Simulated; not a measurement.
# Na3F3O3Mo, PBE +U: a self-consistent calculation at fixed positions

Program: an electronic-structure code (development build), plane waves with its own PAW datasets. The cell matches entry 1532726 of the Crystallography Open Database, at 0.975 times its volume per atom.

## Input

Lengths are in Å, energies in eV and positions fractional. Keys for the starting density, mixing and convergence are left out.

```yaml
crystal:
  lattice:
    - [0.0, -3.186509, 4.584198]
    - [2.692481, -1.704227, -4.584198]
    - [5.7881, 0.0, 0.0]
  atoms:
    - { symbol: Na, position: [0.2275, 0.455, 0.3175] }
    - { symbol: F, position: [0.8246, 0.9566, 0.6908] }
    - { symbol: F, position: [0.3526, 0.1772, 0.6908] }
    - { symbol: F, position: [0.132, 0.4846, 0.6908] }
    - { symbol: O, position: [0.2542, 0.1548, 0.1533] }
    - { symbol: O, position: [0.6919, 0.9461, 0.1533] }
    - { symbol: O, position: [0.9006, 0.5925, 0.1533] }
    - { symbol: Mo, position: [0.0, 0.0, 0.0] }
    - { symbol: Na, position: [0.7349, 0.4698, 0.7953] }
    - { symbol: Na, position: [0.51, 0.02, 0.47] }
kpoints:
  mp_grid: { grid: [4, 5, 4], shift: [0.5, 0.5, 0.0] }
magnetization:
  spin_polarized: true
scf:
  occupations: { method: fermi_dirac, width: 0.0587 }
hamiltonian:
  pseudopotentials: { kind: paw }
  xc: pbe
  hubbard:
    projectors: all-electron-ortho-atomic
    sites: [{ species: Mo, l: d, u: 2.26, j: 0.88 }]
    double_counting: amf
basis:
  ecutwfc: 420
```

## Result

- Free energy: -13551.2269 eV per cell, -1355.1227 eV per atom (its zero depends on the PAW datasets)
- Energy extrapolated to zero smearing: -13551.2269 eV per cell
- Valence electrons: 80
- k-points at the start of the run: 40
- Spin: collinear, with every site's spin moment under 0.01 μB

Electrons near each atom are the smooth valence density's integral over a sphere (radii in Å: Na 1.40, F 0.96, O 0.95, Mo 1.40). The spheres may overlap, only waves up to 11 Å⁻¹ are summed, and the values aren't ionic charges.

| Atom | Electrons |
|---|---|
| Na 1 | 8.42 |
| F 2 | 6.75 |
| F 3 | 6.75 |
| F 4 | 6.75 |
| O 5 | 5.76 |
| O 6 | 5.76 |
| O 7 | 5.76 |
| Mo 8 | 14.24 |
| Na 9 | 8.39 |
| Na 10 | 8.45 |

Eigenvalues of the Hubbard occupation matrices (spin up; spin down):

- Mo 8 4d: 0.38 0.40 0.40 0.41 0.41; 0.38 0.40 0.40 0.41 0.41

Long-wave Fourier components of the smooth valence density, as its integral over the cell times exp(-iG·r), in electrons:

| h k l | d, Å | Re | Im |
|---|---|---|---|
| 0 0 1 | 4.808 | 4.17 | 3.47 |
| 0 1 1 | 4.584 | 8.60 | 0.80 |
| 1 0 0 | 4.584 | 8.60 | -0.80 |
| 1 -1 0 | 4.584 | 8.60 | 0.80 |
| 0 1 0 | 4.016 | 8.46 | -8.57 |
| 1 0 1 | 4.016 | 8.46 | 8.57 |
| 1 -1 -1 | 4.016 | 8.46 | -8.57 |
| 1 0 -1 | 2.890 | 20.1 | 5.91 |
| 1 -1 1 | 2.890 | 20.1 | -5.91 |
| 0 1 2 | 2.890 | 20.1 | -5.91 |
| 1 1 1 | 2.791 | 14.8 | -1.93 |
| 1 -2 -1 | 2.791 | 14.8 | -1.93 |
| 2 -1 0 | 2.791 | 14.8 | 1.93 |
| 0 1 -1 | 2.477 | -1.27 | 4.46 |

This state isn't known to be the ground state.
